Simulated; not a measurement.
# Mg2Si, PBE: a self-consistent calculation at fixed positions

Program: an electronic-structure code (development build), plane waves with its own PAW datasets. The cell is a crystal's, with a point defect. It was generated, and needn't be a real material.

## Input

Lengths are in Å, energies in eV and positions fractional. Keys for the starting density, mixing and convergence are left out.

```yaml
crystal:
  lattice:
    - [-0.104475, 3.281208, 3.283451]
    - [3.108996, 0.027604, 3.151372]
    - [3.183917, 3.224051, -0.047317]
  atoms:
    - { symbol: Mg, position: [0.862371, 0.165399, 0.05054] }
    - { symbol: Si, position: [0.200761, 0.318984, 0.314101] }
    - { symbol: Mg, position: [0.723957, 0.800335, 0.681522] }
kpoints:
  mp_grid: { grid: [5, 5, 5], shift: [0.5, 0.5, 0.5] }
magnetization:
  spin_polarized: false
scf:
  occupations: { method: fermi_dirac }
  lower_state_search: "off"
hamiltonian:
  pseudopotentials: { kind: paw }
  xc: pbe
basis:
  ecutwfc: 420
```

## Result

- Free energy: -4481.7655 eV per cell, -1493.9218 eV per atom (its zero depends on the PAW datasets)
- Energy extrapolated to zero smearing: -4481.7499 eV per cell
- Valence electrons: 24
- k-points at the start of the run: 63
- Spin: not polarised

Electrons near each atom are the smooth valence density's integral over a sphere (radii in Å: Mg 1.40, Si 1.40). The spheres may overlap, only waves up to 11 Å⁻¹ are summed, and the values aren't ionic charges.

| Atom | Electrons |
|---|---|
| Mg 1 | 9.14 |
| Si 2 | 3.11 |
| Mg 3 | 8.96 |

Long-wave Fourier components of the smooth valence density, as its integral over the cell times exp(-iG·r), in electrons:

| h k l | d, Å | Re | Im |
|---|---|---|---|
| 1 0 0 | 3.838 | 4.40 | 11.8 |
| 0 0 1 | 3.749 | 3.36 | 2.89 |
| 1 1 1 | 3.675 | 9.80 | -9.53 |
| 0 1 0 | 3.634 | 5.47 | -0.92 |
| 1 0 1 | 3.238 | -1.07 | -0.14 |
| 1 1 0 | 3.236 | -1.28 | 0.00 |
| 0 1 1 | 3.195 | -6.50 | -7.08 |
| 1 0 -1 | 2.340 | 8.57 | 4.26 |
| 2 1 1 | 2.319 | 11.7 | 4.91 |
| 1 -1 0 | 2.284 | 3.58 | 8.82 |
| 1 1 2 | 2.265 | 9.04 | -0.59 |
| 0 1 -1 | 2.260 | 9.32 | -8.21 |
| 1 2 1 | 2.213 | 6.44 | -6.49 |
| 2 1 0 | 1.996 | 4.46 | -2.20 |

This state isn't known to be the ground state.
